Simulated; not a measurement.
# Na4I4, PBE: a self-consistent calculation at fixed positions

Program: an electronic-structure code (development build), plane waves with its own PAW datasets. The cell is disordered. It was generated, and needn't be a real material.

## Input

Lengths are in Å, energies in eV and positions fractional. Keys for the starting density, mixing and convergence are left out.

```yaml
crystal:
  lattice:
    - [6.879625, -0.170582, -0.434458]
    - [0.743958, 6.899595, 1.20119]
    - [0.446731, 0.848679, 7.903896]
  atoms:
    - { symbol: Na, position: [0.240354, 0.592409, 0.848154] }
    - { symbol: Na, position: [0.475386, 0.668049, 0.315976] }
    - { symbol: Na, position: [0.633727, 0.197915, 0.186963] }
    - { symbol: Na, position: [0.115999, 0.055484, 0.992785] }
    - { symbol: I, position: [0.713577, 0.995213, 0.71844] }
    - { symbol: I, position: [0.736127, 0.474009, 0.742506] }
    - { symbol: I, position: [0.219055, 0.235031, 0.530105] }
    - { symbol: I, position: [0.981413, 0.803611, 0.431979] }
kpoints:
  mp_grid: { grid: [3, 3, 3], shift: [0.0, 0.0, 0.5] }
magnetization:
  spin_polarized: false
scf:
  occupations: { method: fermi_dirac }
  lower_state_search: "off"
hamiltonian:
  pseudopotentials: { kind: paw }
  xc: pbe
basis:
  ecutwfc: 420
```

## Result

- Free energy: -36001.0335 eV per cell, -4500.1292 eV per atom (its zero depends on the PAW datasets)
- Energy extrapolated to zero smearing: -36000.9821 eV per cell
- Valence electrons: 104
- k-points at the start of the run: 14
- Spin: not polarised

Electrons near each atom are the smooth valence density's integral over a sphere (radii in Å: Na 1.40, I 1.40). The spheres may overlap, only waves up to 11 Å⁻¹ are summed, and the values aren't ionic charges.

| Atom | Electrons |
|---|---|
| Na 1 | 8.08 |
| Na 2 | 8.09 |
| Na 3 | 8.09 |
| Na 4 | 8.11 |
| I 5 | 15.01 |
| I 6 | 15.02 |
| I 7 | 15.05 |
| I 8 | 15.05 |

Long-wave Fourier components of the smooth valence density, as its integral over the cell times exp(-iG·r), in electrons:

| h k l | d, Å | Re | Im |
|---|---|---|---|
| 0 0 1 | 7.641 | -20.6 | 19.3 |
| 1 0 0 | 6.875 | 6.50 | 8.08 |
| 0 1 0 | 6.742 | 6.20 | -1.81 |
| 0 1 1 | 5.953 | 4.74 | -9.65 |
| 1 0 -1 | 5.189 | 5.85 | -0.48 |
| 1 0 1 | 5.036 | -20.8 | 4.60 |
| 1 1 0 | 5.008 | 5.50 | 10.2 |
| 1 -1 0 | 4.641 | 14.0 | -3.65 |
| 1 1 1 | 4.601 | 17.9 | -16.2 |
| 0 1 -1 | 4.470 | -7.03 | 1.46 |
| 1 -1 -1 | 4.406 | -11.1 | 7.07 |
| 1 1 -1 | 3.870 | 12.9 | 0.39 |
| 0 0 2 | 3.820 | -9.16 | 6.78 |
| 0 1 2 | 3.815 | -12.2 | -15.6 |

This state isn't known to be the ground state.
